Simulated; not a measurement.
# Ti2O4, r2SCAN with spin-orbit coupling: a self-consistent calculation at fixed positions

Program: an electronic-structure code (development build), plane waves with its own PAW datasets. The cell is strained, with displaced atoms. It was generated, and needn't be a real material.

## Input

Lengths are in Å, energies in eV and positions fractional. Keys for the starting density, mixing and convergence are left out.

```yaml
crystal:
  lattice:
    - [-1.90950017, 1.89570476, 4.77384897]
    - [1.88875164, -1.90829128, 4.77060477]
    - [1.91004293, 1.90883405, -4.77885182]
  atoms:
    - { symbol: Ti, position: [0.99783532, 0.00549764, 0.00232479], spin: 1, spin_axis: [0.34798, 0.34776, -0.87062] }
    - { symbol: Ti, position: [0.760395, 0.25234582, 0.5078324], spin: 1, spin_axis: [0.34798, 0.34776, -0.87062] }
    - { symbol: O, position: [0.18216683, 0.18567693, 0.00975174] }
    - { symbol: O, position: [0.91826469, 0.42224725, 0.4880576] }
    - { symbol: O, position: [0.57876785, 0.07209734, 0.49749141] }
    - { symbol: O, position: [0.81264416, 0.81929128, 0.98578578] }
kpoints:
  mp_grid: { grid: [5, 5, 7], shift: [0.5, 0.0, 0.5] }
magnetization:
  noncollinear: true
  spin_orbit: true
scf:
  occupations: { method: fermi_dirac }
hamiltonian:
  pseudopotentials: { kind: paw_fr }
  xc: r2scan
basis:
  ecutwfc: 500
```

## Result

- Free energy: -7286.0911 eV per cell, -1214.3485 eV per atom (its zero depends on the PAW datasets)
- Energy extrapolated to zero smearing: -7286.0911 eV per cell
- Valence electrons: 48
- k-points at the start of the run: 175
- Spin: spinor wavefunctions, with every site's spin moment under 0.01 μB

Electrons near each atom are the smooth valence density's integral over a sphere (radii in Å: Ti 1.40, O 0.95). The spheres may overlap, only waves up to 11 Å⁻¹ are summed, and the values aren't ionic charges.

| Atom | Electrons |
|---|---|
| Ti 1 | 12.83 |
| Ti 2 | 13.12 |
| O 3 | 5.92 |
| O 4 | 5.96 |
| O 5 | 5.94 |
| O 6 | 5.94 |

Long-wave Fourier components of the smooth valence density, as its integral over the cell times exp(-iG·r), in electrons:

| h k l | d, Å | Re | Im |
|---|---|---|---|
| 1 1 -1 | 4.772 | -0.37 | 0.19 |
| 0 1 -1 | 3.537 | 12.5 | 11.9 |
| 1 0 -1 | 3.535 | 12.3 | -12.3 |
| 1 0 0 | 3.531 | 12.4 | 12.9 |
| 0 1 0 | 3.524 | 12.0 | -12.8 |
| 0 0 1 | 2.688 | -0.01 | -0.04 |
| 1 -1 0 | 2.688 | -0.01 | 1.00 |
| 2 1 -2 | 2.444 | -1.85 | -1.51 |
| 1 2 -2 | 2.444 | -1.35 | 1.87 |
| 2 1 -1 | 2.437 | -2.08 | 1.82 |
| 1 2 -1 | 2.434 | -1.32 | -1.76 |
| 2 2 -2 | 2.386 | 7.35 | -0.29 |
| 1 1 -2 | 2.347 | 2.87 | 0.56 |
| 2 0 -1 | 2.343 | 2.72 | -0.20 |

This state isn't known to be the ground state.
